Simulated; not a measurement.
# MgLa, LDA: a self-consistent calculation at fixed positions

Program: an electronic-structure code (development build), plane waves with its own PAW datasets. The cell is a known structure type with other elements put in, then strained and with its atoms displaced. It was generated, and needn't be a real material.

## Input

Lengths are in Å, energies in eV and positions fractional. Keys for the starting density, mixing and convergence are left out.

```yaml
crystal:
  lattice:
    - [3.700365, -0.032336, 0.020747]
    - [-0.032336, 3.675348, -0.032868]
    - [0.020747, -0.032868, 3.67389]
  atoms:
    - { symbol: Mg, position: [0.975817, 0.007544, 0.958571] }
    - { symbol: La, position: [0.522187, 0.450527, 0.483244] }
kpoints:
  mp_grid: { grid: [5, 5, 5], shift: [0.5, 0.5, 0.0] }
magnetization:
  spin_polarized: false
scf:
  occupations: { method: gaussian, width: 0.035 }
  lower_state_search: "off"
hamiltonian:
  pseudopotentials: { kind: paw }
  xc: lda
basis:
  ecutwfc: 420
```

## Result

- Free energy: -7977.5726 eV per cell, -3988.7863 eV per atom (its zero depends on the PAW datasets)
- Energy extrapolated to zero smearing: -7977.5715 eV per cell
- Valence electrons: 21
- k-points at the start of the run: 63
- Spin: not polarised

Electrons near each atom are the smooth valence density's integral over a sphere (radii in Å: Mg 1.40, La 1.40). The spheres may overlap, only waves up to 11 Å⁻¹ are summed, and the values aren't ionic charges.

| Atom | Electrons |
|---|---|
| Mg 1 | 9.15 |
| La 2 | 8.37 |

Long-wave Fourier components of the smooth valence density, as its integral over the cell times exp(-iG·r), in electrons:

| h k l | d, Å | Re | Im |
|---|---|---|---|
| 1 0 0 | 3.700 | 2.29 | 1.95 |
| 0 1 0 | 3.675 | 2.61 | -2.04 |
| 0 0 1 | 3.673 | 2.13 | 1.44 |
| 1 -1 0 | 2.630 | 9.23 | 0.02 |
| 1 0 1 | 2.621 | 9.13 | 2.56 |
| 0 1 -1 | 2.621 | 9.32 | -1.40 |
| 1 0 -1 | 2.592 | 9.47 | -1.44 |
| 1 1 0 | 2.585 | 9.43 | 1.18 |
| 0 1 1 | 2.575 | 9.13 | 2.58 |
| 1 -1 1 | 2.160 | 3.58 | 3.28 |
| 1 1 -1 | 2.119 | 4.09 | -1.03 |
| 1 -1 -1 | 2.118 | 4.40 | 0.57 |
| 1 1 1 | 2.109 | 3.84 | 1.63 |
| 2 0 0 | 1.850 | 6.22 | 1.34 |

This state isn't known to be the ground state.
